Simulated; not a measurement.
# TiZn, a composed functional: a self-consistent calculation at fixed positions

Program: an electronic-structure code (development build), plane waves with its own PAW datasets. The cell is a known structure type with other elements put in, at an estimated volume. It was generated, and needn't be a real material.

## Input

Lengths are in Å, energies in eV and positions fractional. Keys for the starting density, mixing and convergence are left out.

```yaml
crystal:
  lattice:
    - [-2.40920543, 2.56247552, 0.0]
    - [2.40920543, 0.0, 2.73490388]
    - [2.40920543, 2.56247552, 0.0]
  atoms:
    - { symbol: Ti, position: [0.0, 0.0, 0.0], spin: 1.0 }
    - { symbol: Zn, position: [0.5, 0.0, 0.5] }
kpoints:
  mp_grid: { grid: [6, 7, 6], shift: [0, 0, 0] }
magnetization:
  spin_polarized: true
scf:
  occupations: { method: fermi_dirac }
hamiltonian:
  pseudopotentials: { kind: paw }
  xc: { preset: r2scan0, exx: 0.087 }
basis:
  ecutwfc: 500
```

## Result

- Free energy: -5828.1003 eV per cell, -2914.0501 eV per atom (its zero depends on the PAW datasets)
- Energy extrapolated to zero smearing: -5828.0826 eV per cell
- Valence electrons: 24
- k-points at the start of the run: 76
- Spin: collinear
- Total spin moment of the cell: about 1.2 μB

Electrons near each atom are the smooth valence density's integral over a sphere (radii in Å: Ti 1.40, Zn 1.40). The spheres may overlap, only waves up to 11 Å⁻¹ are summed, and the values aren't ionic charges. The spin moments are the program's own, from other spheres that don't overlap.

| Atom | Electrons | Spin moment, μB |
|---|---|---|
| Ti 1 | 10.84 | 0.78 |
| Zn 2 | 11.68 | 0.07 |

Long-wave Fourier components of the smooth valence density, as its integral over the cell times exp(-iG·r), in electrons:

| h k l | d, Å | Re | Im |
|---|---|---|---|
| 0 0 1 | 2.954 | -1.26 | 0.00 |
| 0 1 1 | 2.954 | -1.26 | 0.00 |
| 1 0 0 | 2.954 | -1.26 | 0.00 |
| 1 -1 0 | 2.954 | -1.26 | 0.00 |
| 0 1 0 | 2.735 | 14.7 | 0.00 |
| 1 0 1 | 2.562 | 13.9 | 0.00 |
| 1 -1 -1 | 2.409 | 13.2 | 0.00 |
| 1 1 1 | 1.870 | 10.5 | 0.00 |
| 1 -1 1 | 1.870 | 10.5 | 0.00 |
| 1 0 -1 | 1.808 | 10.0 | 0.00 |
| 1 -2 -1 | 1.808 | 10.0 | 0.00 |
| 0 1 2 | 1.755 | 9.69 | 0.00 |
| 2 -1 0 | 1.755 | 9.69 | 0.00 |
| 0 1 -1 | 1.618 | -1.66 | 0.00 |

This state isn't known to be the ground state.
